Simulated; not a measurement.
# Tl4Hf2Se5, r2SCAN: a self-consistent calculation at fixed positions

Program: an electronic-structure code (development build), plane waves with its own PAW datasets. The cell is a crystal's, with a point defect. It was generated, and needn't be a real material.

## Input

Lengths are in Å, energies in eV and positions fractional. Keys for the starting density, mixing and convergence are left out.

```yaml
crystal:
  lattice:
    - [8.259009, -0.231817, 0.001733]
    - [-0.110337, 3.939361, -0.105716]
    - [-1.389944, -0.247825, 10.576578]
  atoms:
    - { symbol: Tl, position: [0.066727, 0.246414, 0.655967] }
    - { symbol: Tl, position: [0.932073, 0.765751, 0.337913] }
    - { symbol: Tl, position: [0.747548, 0.264543, 0.006486] }
    - { symbol: Tl, position: [0.257012, 0.762952, 0.996223] }
    - { symbol: Hf, position: [0.418291, 0.233099, 0.333437] }
    - { symbol: Hf, position: [0.59574, 0.737778, 0.659422] }
    - { symbol: Se, position: [0.132568, 0.241284, 0.198187] }
    - { symbol: Se, position: [0.87016, 0.75292, 0.807302] }
    - { symbol: Se, position: [0.555267, 0.738475, 0.213156] }
    - { symbol: Se, position: [0.688241, 0.247278, 0.504858] }
    - { symbol: Se, position: [0.305213, 0.752543, 0.483475] }
kpoints:
  mp_grid: { grid: [3, 5, 2], shift: [0.5, 0.5, 0.5] }
magnetization:
  spin_polarized: false
scf:
  occupations: { method: fermi_dirac }
  lower_state_search: "off"
hamiltonian:
  pseudopotentials: { kind: paw }
  xc: r2scan
total_charge: -1
basis:
  ecutwfc: 500
```

## Result

- Free energy: -104689.9914 eV per cell, -9517.2719 eV per atom (its zero depends on the PAW datasets)
- Energy extrapolated to zero smearing: -104689.8946 eV per cell
- Valence electrons: 185
- k-points at the start of the run: 15
- Spin: not polarised

Electrons near each atom are the smooth valence density's integral over a sphere (radii in Å: Tl 1.40, Hf 1.40, Se 1.40). The spheres may overlap, only waves up to 11 Å⁻¹ are summed, and the values aren't ionic charges.

| Atom | Electrons |
|---|---|
| Tl 1 | 11.18 |
| Tl 2 | 11.22 |
| Tl 3 | 11.19 |
| Tl 4 | 11.19 |
| Hf 5 | 23.87 |
| Hf 6 | 23.73 |
| Se 7 | 15.10 |
| Se 8 | 15.10 |
| Se 9 | 15.15 |
| Se 10 | 15.20 |
| Se 11 | 15.16 |

Long-wave Fourier components of the smooth valence density, as its integral over the cell times exp(-iG·r), in electrons:

| h k l | d, Å | Re | Im |
|---|---|---|---|
| 0 0 1 | 10.565 | -31.6 | -17.4 |
| 1 0 0 | 8.177 | -25.0 | 6.63 |
| 1 0 -1 | 6.925 | 53.4 | -14.8 |
| 1 0 1 | 6.088 | -6.90 | 15.0 |
| 0 0 2 | 5.283 | -15.0 | -4.99 |
| 1 0 -2 | 4.732 | -10.6 | -8.82 |
| 1 0 2 | 4.192 | 3.54 | 1.42 |
| 2 0 0 | 4.088 | 0.60 | -9.96 |
| 2 0 -1 | 3.995 | -23.6 | 12.7 |
| 0 1 0 | 3.930 | 1.96 | 12.5 |
| 0 1 -1 | 3.750 | 28.0 | 5.95 |
| 2 0 1 | 3.654 | -1.29 | -9.25 |
| 1 -1 0 | 3.632 | 11.6 | 6.51 |
| 0 1 1 | 3.620 | -30.0 | -0.32 |

This state isn't known to be the ground state.
